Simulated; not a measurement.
# Pt3La, r2SCAN: a self-consistent calculation at fixed positions

Program: an electronic-structure code (development build), plane waves with its own PAW datasets. The cell is a known structure type with other elements put in, then strained and with its atoms displaced. It was generated, and needn't be a real material.

## Input

Lengths are in Å, energies in eV and positions fractional. Keys for the starting density, mixing and convergence are left out.

```yaml
crystal:
  lattice:
    - [4.005921, -0.015229, 0.054777]
    - [-0.015229, 4.092143, -0.010541]
    - [0.054777, -0.010541, 4.113265]
  atoms:
    - { symbol: Pt, position: [0.006218, 0.497682, 0.511276] }
    - { symbol: Pt, position: [0.496811, 0.009153, 0.501504] }
    - { symbol: Pt, position: [0.502224, 0.497865, 0.001983] }
    - { symbol: La, position: [0.992381, 0.004847, 0.996554] }
kpoints:
  mp_grid: { grid: [5, 5, 5], shift: [0.0, 0.5, 0.5] }
magnetization:
  spin_polarized: false
scf:
  occupations: { method: gaussian, width: 0.0329 }
  lower_state_search: "off"
hamiltonian:
  pseudopotentials: { kind: paw }
  xc: r2scan
basis:
  ecutwfc: 500
```

## Result

- Free energy: -43878.0632 eV per cell, -10969.5158 eV per atom (its zero depends on the PAW datasets)
- Energy extrapolated to zero smearing: -43878.0628 eV per cell
- Valence electrons: 65
- k-points at the start of the run: 63
- Spin: not polarised

Electrons near each atom are the smooth valence density's integral over a sphere (radii in Å: Pt 1.40, La 1.40). The spheres may overlap, only waves up to 11 Å⁻¹ are summed, and the values aren't ionic charges.

| Atom | Electrons |
|---|---|
| Pt 1 | 17.17 |
| Pt 2 | 17.18 |
| Pt 3 | 17.19 |
| La 4 | 8.65 |

Long-wave Fourier components of the smooth valence density, as its integral over the cell times exp(-iG·r), in electrons:

| h k l | d, Å | Re | Im |
|---|---|---|---|
| 0 0 1 | 4.112 | -7.37 | 1.07 |
| 0 1 0 | 4.092 | -7.42 | -1.35 |
| 1 0 0 | 4.005 | -7.40 | -0.31 |
| 1 0 1 | 2.908 | -6.70 | 1.83 |
| 0 1 -1 | 2.908 | -6.81 | 0.93 |
| 0 1 1 | 2.893 | -6.76 | 0.07 |
| 1 -1 0 | 2.873 | -6.70 | -0.24 |
| 1 1 0 | 2.852 | -6.70 | 0.69 |
| 1 0 -1 | 2.831 | -6.69 | 0.08 |
| 1 -1 1 | 2.381 | 27.5 | -0.57 |
| 1 1 1 | 2.361 | 27.2 | -1.19 |
| 1 -1 -1 | 2.330 | 26.6 | 0.85 |
| 1 1 -1 | 2.326 | 26.6 | 0.24 |
| 0 0 2 | 2.056 | 21.5 | -1.18 |

This state isn't known to be the ground state.
